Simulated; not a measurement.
# KScS2, r2SCAN: a self-consistent calculation at fixed positions

Program: an electronic-structure code (development build), plane waves with its own PAW datasets. The cell is strained, with displaced atoms. It was generated, and needn't be a real material.

## Input

Lengths are in Å, energies in eV and positions fractional. Keys for the starting density, mixing and convergence are left out.

```yaml
crystal:
  lattice:
    - [3.923129, -0.001762, -0.008622]
    - [-1.96309, 3.36414, -0.02179]
    - [-0.015364, -2.29943, 7.474568]
  atoms:
    - { symbol: K, position: [0.037683, 0.999167, 0.952273] }
    - { symbol: Sc, position: [0.476467, 0.973476, 0.499643] }
    - { symbol: S, position: [0.294793, 0.468192, 0.648203] }
    - { symbol: S, position: [0.859213, 0.506961, 0.330052] }
kpoints:
  mp_grid: { grid: [5, 6, 3], shift: [0.0, 0.0, 0.5] }
magnetization:
  spin_polarized: false
scf:
  occupations: { method: fermi_dirac }
  lower_state_search: "off"
hamiltonian:
  pseudopotentials: { kind: paw }
  xc: r2scan
basis:
  ecutwfc: 500
```

## Result

- Free energy: -5501.6716 eV per cell, -1375.4179 eV per atom (its zero depends on the PAW datasets)
- Energy extrapolated to zero smearing: -5501.6716 eV per cell
- Valence electrons: 32
- k-points at the start of the run: 46
- Spin: not polarised

Electrons near each atom are the smooth valence density's integral over a sphere (radii in Å: K 1.40, Sc 1.40, S 1.32). The spheres may overlap, only waves up to 11 Å⁻¹ are summed, and the values aren't ionic charges.

| Atom | Electrons |
|---|---|
| K 1 | 7.83 |
| Sc 2 | 9.80 |
| S 3 | 5.54 |
| S 4 | 5.46 |

Long-wave Fourier components of the smooth valence density, as its integral over the cell times exp(-iG·r), in electrons:

| h k l | d, Å | Re | Im |
|---|---|---|---|
| 0 0 1 | 7.456 | -8.05 | 1.87 |
| 0 0 2 | 3.728 | 9.07 | 2.95 |
| 1 -1 0 | 3.350 | -1.87 | -0.91 |
| 1 0 0 | 3.344 | -0.21 | -2.95 |
| 0 1 -1 | 3.333 | 1.39 | -2.68 |
| 1 0 -1 | 3.252 | 6.38 | 1.30 |
| 1 -1 1 | 3.248 | 7.77 | 2.57 |
| 0 1 0 | 3.207 | 5.88 | 0.70 |
| 0 1 -2 | 2.902 | 12.8 | -1.93 |
| 1 -1 -1 | 2.894 | 13.9 | -5.28 |
| 1 0 1 | 2.883 | 14.1 | -0.27 |
| 1 0 -2 | 2.716 | 0.24 | -6.36 |
| 1 -1 2 | 2.707 | 2.25 | -0.11 |
| 0 1 1 | 2.668 | 1.40 | 0.73 |

This state isn't known to be the ground state.
